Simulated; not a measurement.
# F6MnNb, r2SCAN +U: a self-consistent calculation at fixed positions

Program: an electronic-structure code (development build), plane waves with its own PAW datasets. The cell is a known structure type with other elements put in, then strained and with its atoms displaced. It was generated, and needn't be a real material.

## Input

Lengths are in Å, energies in eV and positions fractional. Keys for the starting density, mixing and convergence are left out.

```yaml
crystal:
  lattice:
    - [5.269061, 0.051681, -0.018804]
    - [-2.589773, 4.505406, 0.019391]
    - [-2.635884, 1.494557, 4.686663]
  atoms:
    - { symbol: F, position: [0.350432, 0.254236, 0.264536] }
    - { symbol: F, position: [0.747146, 0.829325, 0.252603] }
    - { symbol: F, position: [0.168091, 0.647952, 0.266904] }
    - { symbol: F, position: [0.654388, 0.75395, 0.738546] }
    - { symbol: F, position: [0.260194, 0.1706, 0.740081] }
    - { symbol: F, position: [0.8363, 0.355547, 0.73376] }
    - { symbol: Mn, position: [0.007968, 0.006809, 0.997982], spin: 4.5 }
    - { symbol: Nb, position: [0.500643, 0.493366, 0.50614], spin: -1.0 }
kpoints:
  mp_grid: { grid: [4, 4, 4], shift: [0.0, 0.5, 0.5] }
magnetization:
  spin_polarized: true
scf:
  occupations: { method: methfessel_paxton, width: 0.206 }
hamiltonian:
  pseudopotentials: { kind: paw }
  xc: r2scan
  hubbard:
    projectors: all-electron-ortho-atomic
    sites:
      - { species: Mn, l: d, u: 3.67, j: 0.8 }
      - { species: Nb, l: d, u: 4.56, j: 0.9 }
    double_counting: amf
basis:
  ecutwfc: 500
```

## Result

- Free energy: -13336.0809 eV per cell, -1667.0101 eV per atom (its zero depends on the PAW datasets)
- Energy extrapolated to zero smearing: -13336.0809 eV per cell
- Valence electrons: 70
- k-points at the start of the run: 32
- Spin: collinear
- Total spin moment of the cell: about 0.0 μB

Electrons near each atom are the smooth valence density's integral over a sphere (radii in Å: F 0.96, Mn 1.40, Nb 1.40). The spheres may overlap, only waves up to 11 Å⁻¹ are summed, and the values aren't ionic charges. The spin moments are the program's own, from other spheres that don't overlap.

| Atom | Electrons | Spin moment, μB |
|---|---|---|
| F 1 | 6.83 | -0.02 |
| F 2 | 6.81 | -0.03 |
| F 3 | 6.82 | -0.01 |
| F 4 | 6.82 | -0.02 |
| F 5 | 6.84 | -0.04 |
| F 6 | 6.84 | -0.01 |
| Mn 7 | 14.43 | 0.83 |
| Nb 8 | 12.38 | -0.40 |

Long-wave Fourier components of the smooth valence density, as the integral over the cell of the density times exp(-iG·r), in electrons:

| h k l | d, Å | Re | Im |
|---|---|---|---|
| 0 0 1 | 4.674 | 0.21 | 0.48 |
| 1 0 0 | 4.360 | 1.69 | -0.51 |
| 1 -1 -1 | 4.309 | 2.49 | 0.28 |
| 0 1 0 | 4.306 | 1.65 | -0.74 |
| 1 0 -1 | 3.849 | 27.8 | -0.04 |
| 0 1 1 | 3.813 | 28.3 | 0.21 |
| 1 -1 0 | 3.782 | 27.8 | -0.54 |
| 1 0 1 | 2.781 | 8.97 | -0.29 |
| 1 -1 -2 | 2.780 | 8.41 | 0.19 |
| 0 1 -1 | 2.767 | 9.22 | 0.06 |
| 1 1 0 | 2.643 | 1.67 | -0.21 |
| 2 -1 -1 | 2.634 | 2.30 | -0.01 |
| 1 -2 -1 | 2.598 | 3.19 | -0.76 |
| 1 0 -2 | 2.398 | 2.78 | -1.06 |

This state isn't known to be the ground state.
